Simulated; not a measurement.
# La2Lu2Li2, r2SCAN: a self-consistent calculation at fixed positions

Program: an electronic-structure code (development build), plane waves with its own PAW datasets. The cell is a known structure type with other elements put in, then strained and with its atoms displaced. It was generated, and needn't be a real material.

## Input

Lengths are in Å, energies in eV and positions fractional. Keys for the starting density, mixing and convergence are left out.

```yaml
crystal:
  lattice:
    - [4.641268, -0.00839, -0.001356]
    - [-2.3279, 4.042083, 0.001684]
    - [-0.002495, 0.002138, 8.568901]
  atoms:
    - { symbol: La, position: [0.991777, 0.991226, 0.00267] }
    - { symbol: La, position: [0.010392, 0.995107, 0.506412] }
    - { symbol: Lu, position: [0.665637, 0.327449, 0.236085] }
    - { symbol: Lu, position: [0.354178, 0.671396, 0.745647] }
    - { symbol: Li, position: [0.331725, 0.675055, 0.261974] }
    - { symbol: Li, position: [0.684233, 0.369844, 0.741471] }
kpoints:
  mp_grid: { grid: [5, 5, 2], shift: [0.5, 0.5, 0.0] }
magnetization:
  spin_polarized: false
scf:
  occupations: { method: fermi_dirac }
  lower_state_search: "off"
hamiltonian:
  pseudopotentials: { kind: paw }
  xc: r2scan
basis:
  ecutwfc: 500
```

## Result

- Free energy: -42424.4200 eV per cell, -7070.7367 eV per atom (its zero depends on the PAW datasets)
- Energy extrapolated to zero smearing: -42424.3199 eV per cell
- Valence electrons: 78
- k-points at the start of the run: 26
- Spin: not polarised

Electrons near each atom are the smooth valence density's integral over a sphere (radii in Å: La 1.40, Lu 1.40, Li 1.40). The spheres may overlap, only waves up to 11 Å⁻¹ are summed, and the values aren't ionic charges.

| Atom | Electrons |
|---|---|
| La 1 | 8.22 |
| La 2 | 8.22 |
| Lu 3 | 22.88 |
| Lu 4 | 22.90 |
| Li 5 | 2.95 |
| Li 6 | 2.98 |

Long-wave Fourier components of the smooth valence density, as its integral over the cell times exp(-iG·r), in electrons:

| h k l | d, Å | Re | Im |
|---|---|---|---|
| 0 0 1 | 8.569 | 1.06 | 0.31 |
| 0 0 2 | 4.284 | -32.0 | -5.25 |
| 0 1 0 | 4.038 | -9.14 | 0.82 |
| 1 -1 0 | 4.030 | -8.63 | 0.42 |
| 1 0 0 | 4.018 | -12.0 | 1.38 |
| 0 1 1 | 3.653 | -30.2 | -2.37 |
| 0 1 -1 | 3.652 | 29.5 | -1.32 |
| 1 -1 -1 | 3.648 | 29.0 | -4.04 |
| 1 -1 1 | 3.646 | -30.0 | 1.20 |
| 1 0 -1 | 3.638 | -27.8 | 4.14 |
| 1 0 1 | 3.637 | 27.0 | 0.80 |
| 0 1 2 | 2.939 | 23.1 | 1.27 |
| 0 1 -2 | 2.938 | 27.4 | -1.55 |
| 1 -1 -2 | 2.937 | 26.8 | -2.87 |

This state isn't known to be the ground state.
